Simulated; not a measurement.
# Se6Ga4, a composed functional: a self-consistent calculation at fixed positions

Program: an electronic-structure code (development build), plane waves with its own PAW datasets. The cell matches entry 2020137 of the Crystallography Open Database, at 0.982 times its volume per atom.

## Input

Lengths are in Å, energies in eV and positions fractional. Keys for the starting density, mixing and convergence are left out.

```yaml
crystal:
  lattice:
    - [-3.31011189, 0.0, 5.79021074]
    - [2.0589393, -6.29190641, 0.0]
    - [3.31011189, 0.0, 5.79021074]
  atoms:
    - { symbol: Se, position: [0.8983, 0.8927, 0.6161] }
    - { symbol: Se, position: [0.3839, 0.3927, 0.1017] }
    - { symbol: Se, position: [0.586, 0.8884, 0.2504] }
    - { symbol: Se, position: [0.7496, 0.3884, 0.414] }
    - { symbol: Ga, position: [0.2733, 0.0033, 0.2131] }
    - { symbol: Ga, position: [0.7869, 0.5033, 0.7267] }
    - { symbol: Ga, position: [0.5798, 0.0, 0.5798] }
    - { symbol: Ga, position: [0.4202, 0.5, 0.4202] }
    - { symbol: Se, position: [0.2105, 0.8632, 0.9481] }
    - { symbol: Se, position: [0.0519, 0.3632, 0.7895] }
kpoints:
  mp_grid: { grid: [3, 3, 3], shift: [0.0, 0.0, 0.0] }
magnetization:
  spin_polarized: false
scf:
  occupations: { method: fermi_dirac, width: 0.0999 }
  lower_state_search: "off"
hamiltonian:
  pseudopotentials: { kind: paw }
  xc: { exchange: b88, correlation: lda }
basis:
  ecutwfc: 420
```

## Result

- Free energy: -48425.7616 eV per cell, -4842.5762 eV per atom (its zero depends on the PAW datasets)
- Energy extrapolated to zero smearing: -48425.7614 eV per cell
- Valence electrons: 148
- k-points at the start of the run: 10
- Spin: not polarised

Electrons near each atom are the smooth valence density's integral over a sphere (radii in Å: Se 1.40, Ga 1.40). The spheres may overlap, only waves up to 11 Å⁻¹ are summed, and the values aren't ionic charges.

| Atom | Electrons |
|---|---|
| Se 1 | 15.18 |
| Se 2 | 15.18 |
| Se 3 | 15.17 |
| Se 4 | 15.17 |
| Ga 5 | 12.25 |
| Ga 6 | 12.25 |
| Ga 7 | 12.24 |
| Ga 8 | 12.24 |
| Se 9 | 15.16 |
| Se 10 | 15.16 |

Long-wave Fourier components of the smooth valence density, as its integral over the cell times exp(-iG·r), in electrons:

| h k l | d, Å | Re | Im |
|---|---|---|---|
| 1 0 1 | 5.790 | -8.57 | 0.00 |
| 0 0 1 | 5.529 | -13.3 | -1.85 |
| 1 0 0 | 5.529 | -13.3 | 1.85 |
| 0 1 1 | 4.864 | 2.62 | -6.80 |
| 1 -1 0 | 4.864 | -2.62 | -6.80 |
| 1 -1 1 | 4.261 | -0.76 | -14.9 |
| 1 1 1 | 4.261 | 0.76 | -14.9 |
| 0 1 -1 | 3.684 | 2.72 | 8.98 |
| 1 1 0 | 3.684 | -2.72 | -8.98 |
| 1 0 2 | 3.290 | -4.75 | -2.21 |
| 2 0 1 | 3.290 | -4.75 | 2.21 |
| 1 0 -1 | 3.146 | 18.1 | -71.0 |
| 0 2 0 | 3.146 | 42.7 | 65.8 |
| 2 -1 1 | 3.132 | -63.6 | 43.1 |

This state isn't known to be the ground state.
